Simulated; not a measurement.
# NaBiCs2Br6, r2SCAN: a self-consistent calculation at fixed positions

Program: an electronic-structure code (development build), plane waves with its own PAW datasets. The cell is a known structure type with other elements put in, at an estimated volume. It was generated, and needn't be a real material.

## Input

Lengths are in Å, energies in eV and positions fractional. Keys for the starting density, mixing and convergence are left out.

```yaml
crystal:
  lattice:
    - [0.0, 5.626878, 5.626878]
    - [5.626878, 0.0, 5.626878]
    - [5.626878, 5.626878, 0.0]
  atoms:
    - { symbol: Na, position: [0.0, 0.0, 0.0] }
    - { symbol: Bi, position: [0.5, 0.5, 0.5] }
    - { symbol: Cs, position: [0.25, 0.25, 0.25] }
    - { symbol: Cs, position: [0.75, 0.75, 0.75] }
    - { symbol: Br, position: [0.7477, 0.2523, 0.2523] }
    - { symbol: Br, position: [0.2523, 0.7477, 0.2523] }
    - { symbol: Br, position: [0.2523, 0.7477, 0.7477] }
    - { symbol: Br, position: [0.7477, 0.2523, 0.7477] }
    - { symbol: Br, position: [0.2523, 0.2523, 0.7477] }
    - { symbol: Br, position: [0.7477, 0.7477, 0.2523] }
kpoints:
  mp_grid: { grid: [3, 3, 3], shift: [0.0, 0.0, 0.0] }
magnetization:
  spin_polarized: false
scf:
  occupations: { method: fermi_dirac }
  lower_state_search: "off"
hamiltonian:
  pseudopotentials: { kind: paw }
  xc: r2scan
basis:
  ecutwfc: 500
```

## Result

- Free energy: -42044.2315 eV per cell, -4204.4232 eV per atom (its zero depends on the PAW datasets)
- Energy extrapolated to zero smearing: -42044.2315 eV per cell
- Valence electrons: 84
- k-points at the start of the run: 4
- Spin: not polarised

Electrons near each atom are the smooth valence density's integral over a sphere (radii in Å: Na 1.40, Bi 1.40, Cs 1.40, Br 1.40). The spheres may overlap, only waves up to 11 Å⁻¹ are summed, and the values aren't ionic charges.

| Atom | Electrons |
|---|---|
| Na 1 | 8.29 |
| Bi 2 | 12.62 |
| Cs 3 | 6.67 |
| Cs 4 | 6.67 |
| Br 5 | 6.13 |
| Br 6 | 6.13 |
| Br 7 | 6.13 |
| Br 8 | 6.13 |
| Br 9 | 6.13 |
| Br 10 | 6.13 |

Long-wave Fourier components of the smooth valence density, as its integral over the cell times exp(-iG·r), in electrons:

| h k l | d, Å | Re | Im |
|---|---|---|---|
| 0 0 1 | 6.497 | -4.92 | 0.00 |
| 0 1 0 | 6.497 | -4.92 | 0.00 |
| 1 0 0 | 6.497 | -4.92 | 0.00 |
| 1 1 1 | 6.497 | -4.92 | 0.00 |
| 0 1 1 | 5.627 | 18.4 | 0.00 |
| 1 0 1 | 5.627 | 18.4 | 0.00 |
| 1 1 0 | 5.627 | 18.4 | 0.00 |
| 0 1 -1 | 3.979 | 17.7 | 0.00 |
| 1 0 -1 | 3.979 | 17.7 | 0.00 |
| 1 1 2 | 3.979 | 17.7 | 0.00 |
| 1 -1 0 | 3.979 | 17.7 | 0.00 |
| 1 2 1 | 3.979 | 17.7 | 0.00 |
| 2 1 1 | 3.979 | 17.7 | 0.00 |
| 0 1 2 | 3.393 | -1.73 | 0.00 |

This state isn't known to be the ground state.
